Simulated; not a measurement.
# Lu2Pb4, r2SCAN: a self-consistent calculation at fixed positions

Program: an electronic-structure code (development build), plane waves with its own PAW datasets. The cell is strained, with displaced atoms. It was generated, and needn't be a real material.

## Input

Lengths are in Å, energies in eV and positions fractional. Keys for the starting density, mixing and convergence are left out.

```yaml
crystal:
  lattice:
    - [0.004125, 7.620638, 0.002065]
    - [3.799809, 0.002062, -0.001808]
    - [1.904137, 1.904363, -6.715524]
  atoms:
    - { symbol: Lu, position: [0.995245, 0.022334, 0.989631] }
    - { symbol: Lu, position: [0.495856, 0.003574, 0.001186] }
    - { symbol: Pb, position: [0.165282, 0.338721, 0.336838] }
    - { symbol: Pb, position: [0.665515, 0.329763, 0.337167] }
    - { symbol: Pb, position: [0.32911, 0.671748, 0.668082] }
    - { symbol: Pb, position: [0.82505, 0.671766, 0.662178] }
kpoints:
  mp_grid: { grid: [3, 5, 3], shift: [0.0, 0.0, 0.5] }
magnetization:
  spin_polarized: false
scf:
  occupations: { method: fermi_dirac }
  lower_state_search: "off"
hamiltonian:
  pseudopotentials: { kind: paw }
  xc: r2scan
basis:
  ecutwfc: 500
```

## Result

- Free energy: -77171.3770 eV per cell, -12861.8962 eV per atom (its zero depends on the PAW datasets)
- Energy extrapolated to zero smearing: -77171.3097 eV per cell
- Valence electrons: 106
- k-points at the start of the run: 23
- Spin: not polarised

Electrons near each atom are the smooth valence density's integral over a sphere (radii in Å: Lu 1.40, Pb 1.40). The spheres may overlap, only waves up to 11 Å⁻¹ are summed, and the values aren't ionic charges.

| Atom | Electrons |
|---|---|
| Lu 1 | 22.63 |
| Lu 2 | 22.64 |
| Pb 3 | 11.97 |
| Pb 4 | 11.97 |
| Pb 5 | 11.98 |
| Pb 6 | 11.98 |

Long-wave Fourier components of the smooth valence density, as its integral over the cell times exp(-iG·r), in electrons:

| h k l | d, Å | Re | Im |
|---|---|---|---|
| 1 0 0 | 7.332 | -0.27 | 0.24 |
| 0 0 1 | 6.715 | 20.4 | 1.48 |
| 1 0 1 | 5.802 | -0.06 | 0.92 |
| 1 0 -1 | 4.392 | -0.10 | -1.47 |
| 2 0 0 | 3.666 | 18.8 | 1.22 |
| 2 0 1 | 3.665 | 21.1 | 2.54 |
| 0 1 1 | 3.657 | 19.8 | -1.53 |
| 0 1 0 | 3.655 | 19.9 | -2.73 |
| 1 0 2 | 3.426 | 0.43 | 3.22 |
| 1 1 1 | 3.375 | 0.81 | -0.71 |
| 1 -1 0 | 3.372 | -0.49 | 2.55 |
| 0 0 2 | 3.358 | 20.5 | 2.32 |
| 1 1 0 | 3.179 | -0.10 | -1.77 |
| 1 -1 -1 | 3.179 | -0.06 | 0.51 |

This state isn't known to be the ground state.
